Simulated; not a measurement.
# In10Ti4, PBE: a self-consistent calculation at fixed positions

Program: an electronic-structure code (development build), plane waves with its own PAW datasets. The cell matches entry 7222709 of the Crystallography Open Database, at 0.980 times its volume per atom.

## Input

Lengths are in Å, energies in eV and positions fractional. Keys for the starting density, mixing and convergence are left out.

```yaml
crystal:
  lattice:
    - [9.935367, 0.0, 0.0]
    - [0.0, 9.935367, 0.0]
    - [0.0, 0.0, 2.977283]
  atoms:
    - { symbol: In, position: [0.0, 0.5, 0.0] }
    - { symbol: In, position: [0.5, 0.0, 0.0] }
    - { symbol: Ti, position: [0.17917, 0.67917, 0.5] }
    - { symbol: Ti, position: [0.32083, 0.17917, 0.5] }
    - { symbol: Ti, position: [0.82083, 0.32083, 0.5] }
    - { symbol: Ti, position: [0.67917, 0.82083, 0.5] }
    - { symbol: In, position: [0.06336, 0.20674, 0.0] }
    - { symbol: In, position: [0.79326, 0.06336, 0.0] }
    - { symbol: In, position: [0.93664, 0.79326, 0.0] }
    - { symbol: In, position: [0.20674, 0.93664, 0.0] }
    - { symbol: In, position: [0.56336, 0.29326, 0.0] }
    - { symbol: In, position: [0.29326, 0.43664, 0.0] }
    - { symbol: In, position: [0.43664, 0.70674, 0.0] }
    - { symbol: In, position: [0.70674, 0.56336, 0.0] }
kpoints:
  mp_grid: { grid: [2, 2, 6], shift: [0.5, 0.5, 0.5] }
magnetization:
  spin_polarized: false
scf:
  occupations: { method: fermi_dirac }
  lower_state_search: "off"
hamiltonian:
  pseudopotentials: { kind: paw }
  xc: pbe
basis:
  ecutwfc: 420
```

## Result

- Free energy: -65979.1230 eV per cell, -4712.7945 eV per atom (its zero depends on the PAW datasets)
- Energy extrapolated to zero smearing: -65978.9921 eV per cell
- Valence electrons: 178
- k-points at the start of the run: 3
- Spin: not polarised

Electrons near each atom are the smooth valence density's integral over a sphere (radii in Å: In 1.40, Ti 1.40). The spheres may overlap, only waves up to 11 Å⁻¹ are summed, and the values aren't ionic charges.

| Atom | Electrons |
|---|---|
| In 1 | 11.67 |
| In 2 | 11.67 |
| Ti 3 | 10.81 |
| Ti 4 | 10.81 |
| Ti 5 | 10.81 |
| Ti 6 | 10.81 |
| In 7 | 11.58 |
| In 8 | 11.58 |
| In 9 | 11.58 |
| In 10 | 11.58 |
| In 11 | 11.58 |
| In 12 | 11.58 |
| In 13 | 11.58 |
| In 14 | 11.58 |

Long-wave Fourier components of the smooth valence density, as its integral over the cell times exp(-iG·r), in electrons:

| h k l | d, Å | Re | Im |
|---|---|---|---|
| 1 1 0 | 7.025 | -8.26 | 0.00 |
| 1 -1 0 | 7.025 | -8.26 | 0.00 |
| 0 2 0 | 4.968 | -10.4 | 0.00 |
| 2 0 0 | 4.968 | -10.4 | 0.00 |
| 1 2 0 | 4.443 | -6.93 | 0.00 |
| 1 -2 0 | 4.443 | 6.93 | 0.00 |
| 2 1 0 | 4.443 | 6.93 | 0.00 |
| 2 -1 0 | 4.443 | -6.93 | 0.00 |
| 2 2 0 | 3.513 | -10.9 | 0.00 |
| 2 -2 0 | 3.513 | -10.9 | 0.00 |
| 1 3 0 | 3.142 | -21.1 | 0.00 |
| 1 -3 0 | 3.142 | -21.1 | 0.00 |
| 3 1 0 | 3.142 | -21.1 | 0.00 |
| 3 -1 0 | 3.142 | -21.1 | 0.00 |

This state isn't known to be the ground state.
